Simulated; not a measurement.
# Ni2SrSb2, BLYP: a self-consistent calculation at fixed positions

Program: an electronic-structure code (development build), plane waves with its own PAW datasets. The cell is a slab in vacuum. It was generated, and needn't be a real material.

## Input

Lengths are in Å, energies in eV and positions fractional. Keys for the starting density, mixing and convergence are left out.

```yaml
crystal:
  lattice:
    - [4.487043, 0.0, 0.0]
    - [-0.110554, -4.44848, 0.0]
    - [0.0, 0.0, 21.26356313]
  atoms:
    - { symbol: Ni, position: [0.318371, 0.844686, 0.40396669] }
    - { symbol: Ni, position: [0.825379, 0.274249, 0.39974486] }
    - { symbol: Sr, position: [0.374403, 0.294381, 0.54014291] }
    - { symbol: Sb, position: [0.890875, 0.741525, 0.60025514] }
    - { symbol: Sb, position: [0.85092, 0.684301, 0.47932851] }
kpoints:
  mp_grid: { grid: [4, 4, 1], shift: [0.5, 0.5, 0.0] }
magnetization:
  spin_polarized: false
scf:
  occupations: { method: gaussian, width: 0.0835 }
  lower_state_search: "off"
hamiltonian:
  pseudopotentials: { kind: paw }
  xc: blyp
efield:
  axis: 3
  dipole_correction: true
  amplitude: -0.036
basis:
  ecutwfc: 420
```

## Result

- Free energy: -28254.0219 eV per cell, -5650.8044 eV per atom (its zero depends on the PAW datasets)
- Energy extrapolated to zero smearing: -28254.0102 eV per cell
- Valence electrons: 76
- k-points at the start of the run: 8
- Spin: not polarised

Electrons near each atom are the smooth valence density's integral over a sphere (radii in Å: Ni 1.38, Sr 1.40, Sb 1.40). The spheres may overlap, only waves up to 11 Å⁻¹ are summed, and the values aren't ionic charges.

| Atom | Electrons |
|---|---|
| Ni 1 | 17.07 |
| Ni 2 | 17.15 |
| Sr 3 | 8.08 |
| Sb 4 | 13.22 |
| Sb 5 | 13.29 |

Long-wave Fourier components of the smooth valence density, as the integral over the cell of the density times exp(-iG·r), in electrons:

| h k l | d, Å | Re | Im |
|---|---|---|---|
| 0 0 1 | 21.264 | -65.3 | -11.4 |
| 0 0 2 | 10.632 | 37.8 | 18.7 |
| 0 0 3 | 7.088 | -4.90 | -19.3 |
| 0 0 4 | 5.316 | -20.8 | 13.1 |
| 1 0 0 | 4.486 | 11.7 | 11.5 |
| 0 1 0 | 4.449 | -0.66 | 13.1 |
| 1 0 1 | 4.389 | -11.6 | -7.29 |
| 1 0 -1 | 4.389 | -7.95 | -12.7 |
| 0 1 1 | 4.354 | -4.09 | -15.4 |
| 0 1 -1 | 4.354 | 7.04 | -7.85 |
| 0 0 5 | 4.253 | 31.4 | -2.73 |
| 1 0 2 | 4.133 | 7.32 | 2.39 |
| 1 0 -2 | 4.133 | 2.61 | 9.77 |
| 0 1 2 | 4.104 | 4.04 | 13.8 |

This state isn't known to be the ground state. Spin polarisation was switched off, and a magnetic state may lie much lower.
